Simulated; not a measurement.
# CrSe, PBE0: a self-consistent calculation at fixed positions

Program: an electronic-structure code (development build), plane waves with its own PAW datasets. The cell is a known structure type with other elements put in, at an estimated volume. It was generated, and needn't be a real material.

## Input

Lengths are in Å, energies in eV and positions fractional. Keys for the starting density, mixing and convergence are left out.

```yaml
crystal:
  lattice:
    - [0.0, 2.689139, 2.689139]
    - [2.689139, 0.0, 2.689139]
    - [2.689139, 2.689139, 0.0]
  atoms:
    - { symbol: Cr, position: [0.0, 0.0, 0.0], spin: 3.0 }
    - { symbol: Se, position: [0.5, 0.5, 0.5] }
kpoints:
  mp_grid: { grid: [6, 6, 6], shift: [0, 0, 0] }
magnetization:
  spin_polarized: true
scf:
  occupations: { method: fermi_dirac, width: 0.02 }
hamiltonian:
  pseudopotentials: { kind: paw }
  xc: pbe0
basis:
  ecutwfc: 420
```

## Result

- Free energy: -8848.7654 eV per cell, -4424.3827 eV per atom (its zero depends on the PAW datasets)
- Energy extrapolated to zero smearing: -8848.7652 eV per cell
- Valence electrons: 30
- k-points at the start of the run: 16
- Spin: collinear
- Total spin moment of the cell: about 4.0 μB

Electrons near each atom are the smooth valence density's integral over a sphere (radii in Å: Cr 1.40, Se 1.40). The spheres may overlap, only waves up to 11 Å⁻¹ are summed, and the values aren't ionic charges. The spin moments are the program's own, from other spheres that don't overlap.

| Atom | Electrons | Spin moment, μB |
|---|---|---|
| Cr 1 | 13.02 | 3.77 |
| Se 2 | 15.20 | -0.14 |

Long-wave Fourier components of the smooth valence density, as the integral over the cell of the density times exp(-iG·r), in electrons:

| h k l | d, Å | Re | Im |
|---|---|---|---|
| 0 0 1 | 3.105 | -1.56 | 0.00 |
| 0 1 0 | 3.105 | -1.56 | 0.00 |
| 1 0 0 | 3.105 | -1.56 | 0.00 |
| 1 1 1 | 3.105 | -1.56 | 0.00 |
| 0 1 1 | 2.689 | 18.8 | 0.00 |
| 1 0 1 | 2.689 | 18.8 | 0.00 |
| 1 1 0 | 2.689 | 18.8 | 0.00 |
| 0 1 -1 | 1.901 | 13.7 | 0.00 |
| 1 0 -1 | 1.901 | 13.7 | 0.00 |
| 1 1 2 | 1.901 | 13.7 | 0.00 |
| 1 2 1 | 1.901 | 13.7 | 0.00 |
| 1 -1 0 | 1.901 | 13.7 | 0.00 |
| 2 1 1 | 1.901 | 13.7 | 0.00 |
| 0 1 2 | 1.622 | -0.98 | 0.00 |

This state isn't known to be the ground state.
